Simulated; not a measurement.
# Ba2Cl2Zn2, r2SCAN0: a self-consistent calculation at fixed positions

Program: an electronic-structure code (development build), plane waves with its own PAW datasets. The cell is a known structure type with other elements put in, then strained and with its atoms displaced. It was generated, and needn't be a real material.

## Input

Lengths are in Å, energies in eV and positions fractional. Keys for the starting density, mixing and convergence are left out.

```yaml
crystal:
  lattice:
    - [2.339464, 4.056582, 0.050329]
    - [-2.313311, 4.041482, 0.008319]
    - [0.092726, 0.074737, 10.332761]
  atoms:
    - { symbol: Ba, position: [0.00478, 0.957858, 0.015764] }
    - { symbol: Ba, position: [0.022883, 0.040998, 0.502964] }
    - { symbol: Cl, position: [0.313158, 0.313559, 0.226279] }
    - { symbol: Cl, position: [0.697611, 0.602553, 0.725285] }
    - { symbol: Zn, position: [0.398083, 0.261349, 0.773043] }
    - { symbol: Zn, position: [0.643102, 0.721589, 0.255073] }
kpoints:
  mp_grid: { grid: [3, 3, 1], shift: [0, 0, 0] }
magnetization:
  spin_polarized: false
scf:
  occupations: { method: fermi_dirac, width: 0.0104 }
hamiltonian:
  pseudopotentials: { kind: paw }
  xc: r2scan0
basis:
  ecutwfc: 500
```

## Result

The hybrid ran on the mesh above. Its free energy and density were then corrected to a 5×5×2 mesh, by adding the change that an r2SCAN run showed between the two meshes.

- Free energy: -20748.7717 eV per cell, -3458.1286 eV per atom (its zero depends on the PAW datasets)
- Valence electrons: 58
- k-points at the start of the run: 5
- Spin: not polarised

Electrons near each atom are the smooth valence density's integral over a sphere (radii in Å: Ba 1.40, Cl 1.28, Zn 1.40). The spheres may overlap, only waves up to 11 Å⁻¹ are summed, and the values aren't ionic charges.

| Atom | Electrons |
|---|---|
| Ba 1 | 7.30 |
| Ba 2 | 7.30 |
| Cl 3 | 6.26 |
| Cl 4 | 6.23 |
| Zn 5 | 11.02 |
| Zn 6 | 11.11 |

Long-wave Fourier components of the smooth valence density, as its integral over the cell times exp(-iG·r), in electrons:

| h k l | d, Å | Re | Im |
|---|---|---|---|
| 0 0 1 | 10.331 | 1.23 | -0.87 |
| 0 0 2 | 5.165 | -18.1 | -1.21 |
| 1 1 0 | 4.049 | -7.00 | -1.23 |
| 1 0 0 | 4.045 | -7.28 | 1.13 |
| 0 1 0 | 4.023 | 1.57 | -1.61 |
| 1 0 1 | 3.796 | 3.73 | -3.57 |
| 1 1 1 | 3.788 | -8.01 | 8.13 |
| 0 1 -1 | 3.759 | -11.8 | 0.82 |
| 1 1 -1 | 3.751 | 6.86 | 2.96 |
| 0 1 1 | 3.738 | 12.2 | -1.45 |
| 1 0 -1 | 3.738 | -5.60 | -0.20 |
| 0 0 3 | 3.444 | -3.05 | -0.26 |
| 1 0 2 | 3.220 | 23.5 | -5.02 |
| 1 1 2 | 3.209 | 19.2 | -1.72 |

This state isn't known to be the ground state.
